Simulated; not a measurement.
# Pu2, PBE +U: a self-consistent calculation at fixed positions

Program: an electronic-structure code (development build), plane waves with its own PAW datasets. The cell matches entry 9008588 of the Crystallography Open Database, at 1.000 times its volume per atom.

## Input

Lengths are in Å, energies in eV and positions fractional. Keys for the starting density, mixing and convergence are left out.

```yaml
crystal:
  lattice:
    - [0.0, 2.88430247, 5.08135669]
    - [1.57946087, 0.0, 5.08135669]
    - [1.57946087, 2.88430247, 0.0]
  atoms:
    - { symbol: Pu, position: [0.0, 0.0, 0.0], spin: 5.0 }
    - { symbol: Pu, position: [0.25, 0.25, 0.25], spin: 5.0 }
kpoints:
  mp_grid: { grid: [7, 7, 7], shift: [0.0, 0.0, 0.0] }
magnetization:
  spin_polarized: true
scf:
  occupations: { method: methfessel_paxton, width: 0.2797 }
hamiltonian:
  pseudopotentials: { kind: paw }
  xc: pbe
  hubbard:
    projectors: all-electron-ortho-atomic
    sites: [{ species: Pu, l: f, u_eff: 5.89 }]
basis:
  ecutwfc: 420
```

## Result

- Free energy: -30138.7558 eV per cell, -15069.3779 eV per atom (its zero depends on the PAW datasets)
- Energy extrapolated to zero smearing: -30138.7569 eV per cell
- Valence electrons: 32
- k-points at the start of the run: 172 (the crystal's symmetry wasn't imposed)
- Spin: collinear
- Total spin moment of the cell: about 0.0 μB

Electrons near each atom are the smooth valence density's integral over a sphere (radii in Å: Pu 1.40). The spheres may overlap, only waves up to 11 Å⁻¹ are summed, and the values aren't ionic charges. The spin moments are the program's own, from other spheres that don't overlap.

| Atom | Electrons | Spin moment, μB |
|---|---|---|
| Pu 1 | 13.62 | -4.95 |
| Pu 2 | 13.62 | 4.95 |

Long-wave Fourier components of the smooth valence density, as the integral over the cell of the density times exp(-iG·r), in electrons:

| h k l | d, Å | Re | Im |
|---|---|---|---|
| 0 1 0 | 2.673 | 6.25 | -6.25 |
| 1 1 1 | 2.673 | 6.25 | 6.25 |
| 0 0 1 | 2.673 | 6.25 | -6.25 |
| 1 0 0 | 2.673 | 6.25 | -6.25 |
| 2 2 0 | 2.541 | 11.4 | 0.00 |
| 2 1 1 | 2.508 | 11.2 | 0.00 |
| 0 1 -1 | 2.508 | 11.2 | 0.00 |
| 1 2 0 | 2.145 | 4.12 | 4.12 |
| 2 2 1 | 2.145 | 4.12 | -4.12 |
| 1 1 -1 | 2.145 | 4.12 | -4.12 |
| 2 1 0 | 2.145 | 4.12 | 4.12 |
| 3 3 1 | 1.639 | 1.78 | 1.78 |
| 2 3 0 | 1.639 | 1.78 | -1.78 |
| 3 2 0 | 1.639 | 1.78 | -1.78 |

This state isn't known to be the ground state. An open f shell has many self-consistent states, and a run often ends in a higher one.
